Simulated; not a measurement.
# C5BAlH14, r2SCAN: a self-consistent calculation at fixed positions

Program: an electronic-structure code (development build), plane waves with its own PAW datasets. The system is an isolated atom, molecule or cluster in a periodic box.

## Input

Lengths are in Å, energies in eV and positions fractional. Keys for the starting density, mixing and convergence are left out.

```yaml
crystal:
  lattice:
    - [14.123792, 0.0, 0.0]
    - [0.0, 14.966341, 0.0]
    - [0.0, 0.0, 16.079047]
  atoms:
    - { symbol: C, position: [0.464137573, 0.430742107, 0.641788335] }
    - { symbol: C, position: [0.511140333, 0.457365269, 0.558543812] }
    - { symbol: C, position: [0.516129939, 0.549533357, 0.554172024] }
    - { symbol: B, position: [0.424620903, 0.602307512, 0.549082015] }
    - { symbol: C, position: [0.457407217, 0.414072744, 0.491854892] }
    - { symbol: Al, position: [0.499214199, 0.438145347, 0.379763211] }
    - { symbol: C, position: [0.601438126, 0.411237292, 0.561708235] }
    - { symbol: H, position: [0.46582068, 0.359791466, 0.653268831] }
    - { symbol: H, position: [0.497787829, 0.475075479, 0.691351179] }
    - { symbol: H, position: [0.381376812, 0.451327522, 0.645143343] }
    - { symbol: H, position: [0.561981474, 0.574132264, 0.497451827] }
    - { symbol: H, position: [0.554510367, 0.578795163, 0.604024101] }
    - { symbol: H, position: [0.351377242, 0.566598216, 0.570353124] }
    - { symbol: H, position: [0.417383717, 0.668403996, 0.52386382] }
    - { symbol: H, position: [0.437081353, 0.343847046, 0.499570593] }
    - { symbol: H, position: [0.380130634, 0.447066259, 0.497905034] }
    - { symbol: H, position: [0.442020889, 0.463530252, 0.308648821] }
    - { symbol: H, position: [0.608964479, 0.430621476, 0.367801183] }
    - { symbol: H, position: [0.598291522, 0.331596004, 0.539978252] }
    - { symbol: H, position: [0.648622758, 0.440760276, 0.522583237] }
    - { symbol: H, position: [0.632593749, 0.419912745, 0.623917375] }
kpoints:
  mp_grid: { grid: [1, 1, 1], shift: [0.0, 0.0, 0.0] }
magnetization:
  spin_polarized: false
scf:
  occupations: { method: fermi_dirac, width: 0.0922 }
  lower_state_search: "off"
hamiltonian:
  pseudopotentials: { kind: paw }
  xc: r2scan
basis:
  ecutwfc: 500
```

## Result

- Free energy: -2176.6755 eV per cell, -103.6512 eV per atom (its zero depends on the PAW datasets)
- Energy extrapolated to zero smearing: -2176.6755 eV per cell
- Valence electrons: 40
- k-points at the start of the run: 1
- Spin: not polarised

Electrons near each atom are the smooth valence density's integral over a sphere (radii in Å: C 1.06, B 1.15, Al 1.40, H 0.66). The spheres may overlap, only waves up to 11 Å⁻¹ are summed, and the values aren't ionic charges.

| Atom | Electrons |
|---|---|
| C 1 | 4.48 |
| C 2 | 5.12 |
| C 3 | 4.88 |
| B 4 | 3.52 |
| C 5 | 4.53 |
| Al 6 | 2.62 |
| C 7 | 4.70 |
| H 8 | 0.90 |
| H 9 | 0.83 |
| H 10 | 0.76 |
| H 11 | 0.78 |
| H 12 | 0.90 |
| H 13 | 0.79 |
| H 14 | 0.91 |
| H 15 | 0.87 |
| H 16 | 0.77 |
| H 17 | 0.75 |
| H 18 | 0.71 |
| H 19 | 0.73 |
| H 20 | 0.99 |
| H 21 | 0.88 |

Long-wave Fourier components of the smooth valence density, as its integral over the cell times exp(-iG·r), in electrons:

| h k l | d, Å | Re | Im |
|---|---|---|---|
| 0 0 1 | 16.079 | -33.0 | 9.04 |
| 0 1 0 | 14.966 | -33.9 | -7.43 |
| 1 0 0 | 14.124 | -35.0 | -0.40 |
| 0 1 1 | 10.955 | 29.0 | -2.17 |
| 0 1 -1 | 10.955 | 26.5 | 13.1 |
| 1 0 1 | 10.611 | 29.0 | -7.90 |
| 1 0 -1 | 10.611 | 28.5 | 8.00 |
| 1 1 0 | 10.272 | 31.7 | 6.65 |
| 1 -1 0 | 10.272 | 27.8 | -6.21 |
| 1 1 1 | 8.656 | -27.5 | 2.67 |
| 1 1 -1 | 8.656 | -24.9 | -11.8 |
| 1 -1 1 | 8.656 | -21.5 | 11.0 |
| 1 -1 -1 | 8.656 | -23.2 | -1.43 |
| 0 0 2 | 8.040 | 17.8 | -14.3 |

This state isn't known to be the ground state.
